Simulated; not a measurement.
# SrAs4Ir6, PBE with spin-orbit coupling: a self-consistent calculation at fixed positions

Program: an electronic-structure code (development build), plane waves with its own PAW datasets. The cell is a known structure type with other elements put in, at an estimated volume. It was generated, and needn't be a real material.

## Input

Lengths are in Å, energies in eV and positions fractional. Keys for the starting density, mixing and convergence are left out.

```yaml
crystal:
  lattice:
    - [7.307672, 0.0, 0.0]
    - [-3.653836, 6.328633, 0.0]
    - [0.0, 0.0, 3.872641]
  atoms:
    - { symbol: Sr, position: [0.0, 0.0, 0.0] }
    - { symbol: As, position: [0.8095, 0.1905, 0.5] }
    - { symbol: As, position: [0.381, 0.1905, 0.5] }
    - { symbol: As, position: [0.8095, 0.619, 0.5] }
    - { symbol: Ir, position: [0.5347, 0.4653, 0.0] }
    - { symbol: Ir, position: [0.9306, 0.4653, 0.0] }
    - { symbol: Ir, position: [0.5347, 0.0694, 0.0] }
    - { symbol: As, position: [0.3333, 0.6667, 0.0] }
    - { symbol: Ir, position: [0.2022, 0.7978, 0.5] }
    - { symbol: Ir, position: [0.5956, 0.7978, 0.5] }
    - { symbol: Ir, position: [0.2022, 0.4044, 0.5] }
kpoints:
  mp_grid: { grid: [3, 3, 5], shift: [0.0, 0.0, 0.0] }
magnetization:
  noncollinear: true
  spin_orbit: true
scf:
  occupations: { method: fermi_dirac }
hamiltonian:
  pseudopotentials: { kind: paw_fr }
  xc: pbe
basis:
  ecutwfc: 420
```

## Result

- Free energy: -94775.0664 eV per cell, -8615.9151 eV per atom (its zero depends on the PAW datasets)
- Energy extrapolated to zero smearing: -94774.9725 eV per cell
- Valence electrons: 172
- k-points at the start of the run: 12
- Spin: spinor wavefunctions, with every site's spin moment under 0.01 μB

Electrons near each atom are the smooth valence density's integral over a sphere (radii in Å: Sr 1.40, As 1.40, Ir 1.40). The spheres may overlap, only waves up to 11 Å⁻¹ are summed, and the values aren't ionic charges.

| Atom | Electrons |
|---|---|
| Sr 1 | 8.21 |
| As 2 | 14.48 |
| As 3 | 14.47 |
| As 4 | 14.47 |
| Ir 5 | 16.05 |
| Ir 6 | 16.05 |
| Ir 7 | 16.05 |
| As 8 | 14.76 |
| Ir 9 | 16.14 |
| Ir 10 | 16.14 |
| Ir 11 | 16.14 |

Long-wave Fourier components of the smooth valence density, as its integral over the cell times exp(-iG·r), in electrons:

| h k l | d, Å | Re | Im |
|---|---|---|---|
| 1 0 0 | 6.329 | -17.7 | -3.06 |
| 0 1 0 | 6.329 | -17.7 | 3.06 |
| 1 -1 0 | 6.329 | -17.7 | 3.05 |
| 0 0 1 | 3.873 | -17.1 | 0.00 |
| 1 1 0 | 3.654 | -5.67 | 0.00 |
| 2 -1 0 | 3.654 | -5.67 | 0.01 |
| 1 -2 0 | 3.654 | -5.67 | 0.01 |
| 0 1 1 | 3.303 | -9.00 | -2.15 |
| 0 1 -1 | 3.303 | -9.00 | -2.15 |
| 1 0 1 | 3.303 | -9.00 | 2.15 |
| 1 0 -1 | 3.303 | -9.00 | 2.15 |
| 1 -1 1 | 3.303 | -9.00 | -2.15 |
| 1 -1 -1 | 3.303 | -9.00 | -2.15 |
| 2 0 0 | 3.164 | -2.51 | 10.8 |

This state isn't known to be the ground state.
